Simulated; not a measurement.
# P2Ba3O8, PBE: a self-consistent calculation at fixed positions

Program: an electronic-structure code (development build), plane waves with its own PAW datasets. The cell is a known structure type with other elements put in, then strained and with its atoms displaced. It was generated, and needn't be a real material.

## Input

Lengths are in Å, energies in eV and positions fractional. Keys for the starting density, mixing and convergence are left out.

```yaml
crystal:
  lattice:
    - [5.340327, 0.053131, 0.000971]
    - [-2.624151, 4.662014, 0.036646]
    - [-2.653637, 1.588755, 6.744567]
  atoms:
    - { symbol: P, position: [0.379611, 0.609952, 0.207595] }
    - { symbol: P, position: [0.574039, 0.412645, 0.76918] }
    - { symbol: Ba, position: [0.97934, 0.981612, 0.986768] }
    - { symbol: Ba, position: [0.197701, 0.784481, 0.625184] }
    - { symbol: Ba, position: [0.76698, 0.175031, 0.418434] }
    - { symbol: O, position: [0.343454, 0.694466, 0.014701] }
    - { symbol: O, position: [0.696352, 0.34623, 0.012682] }
    - { symbol: O, position: [0.262204, 0.74489, 0.276831] }
    - { symbol: O, position: [0.271681, 0.236798, 0.314417] }
    - { symbol: O, position: [0.783988, 0.727095, 0.332111] }
    - { symbol: O, position: [0.696298, 0.307824, 0.66554] }
    - { symbol: O, position: [0.275036, 0.268889, 0.701224] }
    - { symbol: O, position: [0.745791, 0.736547, 0.69518] }
kpoints:
  mp_grid: { grid: [4, 4, 3], shift: [0.5, 0.0, 0.0] }
magnetization:
  spin_polarized: false
scf:
  occupations: { method: fermi_dirac }
  lower_state_search: "off"
hamiltonian:
  pseudopotentials: { kind: paw }
  xc: pbe
basis:
  ecutwfc: 420
```

## Result

- Free energy: -23909.3645 eV per cell, -1839.1819 eV per atom (its zero depends on the PAW datasets)
- Energy extrapolated to zero smearing: -23909.3645 eV per cell
- Valence electrons: 88
- k-points at the start of the run: 24
- Spin: not polarised

Electrons near each atom are the smooth valence density's integral over a sphere (radii in Å: P 1.39, Ba 1.40, O 0.95). The spheres may overlap, only waves up to 11 Å⁻¹ are summed, and the values aren't ionic charges.

| Atom | Electrons |
|---|---|
| P 1 | 9.78 |
| P 2 | 10.50 |
| Ba 3 | 7.46 |
| Ba 4 | 7.52 |
| Ba 5 | 7.53 |
| O 6 | 6.19 |
| O 7 | 5.75 |
| O 8 | 6.02 |
| O 9 | 5.74 |
| O 10 | 5.67 |
| O 11 | 5.98 |
| O 12 | 6.11 |
| O 13 | 6.01 |

Long-wave Fourier components of the smooth valence density, as the integral over the cell of the density times exp(-iG·r), in electrons:

| h k l | d, Å | Re | Im |
|---|---|---|---|
| 0 0 1 | 6.732 | -4.31 | 1.19 |
| 1 0 0 | 4.567 | -3.71 | 0.91 |
| 0 1 0 | 4.550 | -3.12 | 2.42 |
| 1 -1 -1 | 4.493 | -7.56 | -0.55 |
| 0 1 1 | 4.277 | 4.43 | 0.92 |
| 1 0 -1 | 4.233 | 5.68 | -1.50 |
| 1 -1 0 | 4.175 | 3.04 | -5.80 |
| 1 0 1 | 3.446 | -7.43 | -3.31 |
| 1 -1 -2 | 3.414 | -7.78 | -1.42 |
| 0 1 -1 | 3.409 | -7.72 | 4.34 |
| 0 0 2 | 3.366 | -8.16 | -2.93 |
| 0 1 2 | 3.084 | 6.05 | 1.87 |
| 1 0 -2 | 3.046 | 5.95 | 3.38 |
| 1 -1 1 | 3.024 | 4.98 | 5.56 |

This state isn't known to be the ground state.
